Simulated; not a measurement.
# K2Cl2, PBEsol: a self-consistent calculation at fixed positions

Program: an electronic-structure code (development build), plane waves with its own PAW datasets. The cell is strained, with displaced atoms. It was generated, and needn't be a real material.

## Input

Lengths are in Å, energies in eV and positions fractional. Keys for the starting density, mixing and convergence are left out.

```yaml
crystal:
  lattice:
    - [-3.184422, 6.309762, 3.171337]
    - [3.101699, -0.02425, 3.137114]
    - [3.127551, 3.151497, -0.050102]
  atoms:
    - { symbol: K, position: [0.980913, 0.009917, 0.025331] }
    - { symbol: K, position: [0.469866, 0.516054, 0.041003] }
    - { symbol: Cl, position: [0.301302, 0.745191, 0.401932] }
    - { symbol: Cl, position: [0.775477, 0.269419, 0.507329] }
kpoints:
  mp_grid: { grid: [3, 5, 5], shift: [0.5, 0.5, 0.5] }
magnetization:
  spin_polarized: false
scf:
  occupations: { method: fermi_dirac }
  lower_state_search: "off"
hamiltonian:
  pseudopotentials: { kind: paw }
  xc: pbesol
basis:
  ecutwfc: 420
```

## Result

- Free energy: -5160.5862 eV per cell, -1290.1465 eV per atom (its zero depends on the PAW datasets)
- Energy extrapolated to zero smearing: -5160.5862 eV per cell
- Valence electrons: 32
- k-points at the start of the run: 38
- Spin: not polarised

Electrons near each atom are the smooth valence density's integral over a sphere (radii in Å: K 1.40, Cl 1.28). The spheres may overlap, only waves up to 11 Å⁻¹ are summed, and the values aren't ionic charges.

| Atom | Electrons |
|---|---|
| K 1 | 7.84 |
| K 2 | 7.97 |
| Cl 3 | 6.28 |
| Cl 4 | 6.21 |

Long-wave Fourier components of the smooth valence density, as its integral over the cell times exp(-iG·r), in electrons:

| h k l | d, Å | Re | Im |
|---|---|---|---|
| 1 0 0 | 7.324 | -0.95 | -0.27 |
| 1 0 1 | 3.821 | -2.36 | 0.07 |
| 0 1 0 | 3.808 | -0.72 | 0.27 |
| 0 1 1 | 3.757 | 3.82 | 1.64 |
| 0 0 1 | 3.675 | 3.31 | -4.87 |
| 2 0 0 | 3.662 | 3.31 | 7.76 |
| 1 -1 0 | 3.635 | 2.70 | 4.47 |
| 1 1 1 | 3.599 | 3.14 | -1.55 |
| 1 1 0 | 3.170 | 18.0 | -1.42 |
| 2 0 1 | 3.159 | 18.0 | -0.42 |
| 1 -1 -1 | 3.135 | 15.4 | 1.33 |
| 1 0 -1 | 2.925 | 2.63 | -2.13 |
| 2 -1 0 | 2.891 | 1.74 | -1.45 |
| 2 1 1 | 2.876 | -1.58 | 0.38 |

This state isn't known to be the ground state.
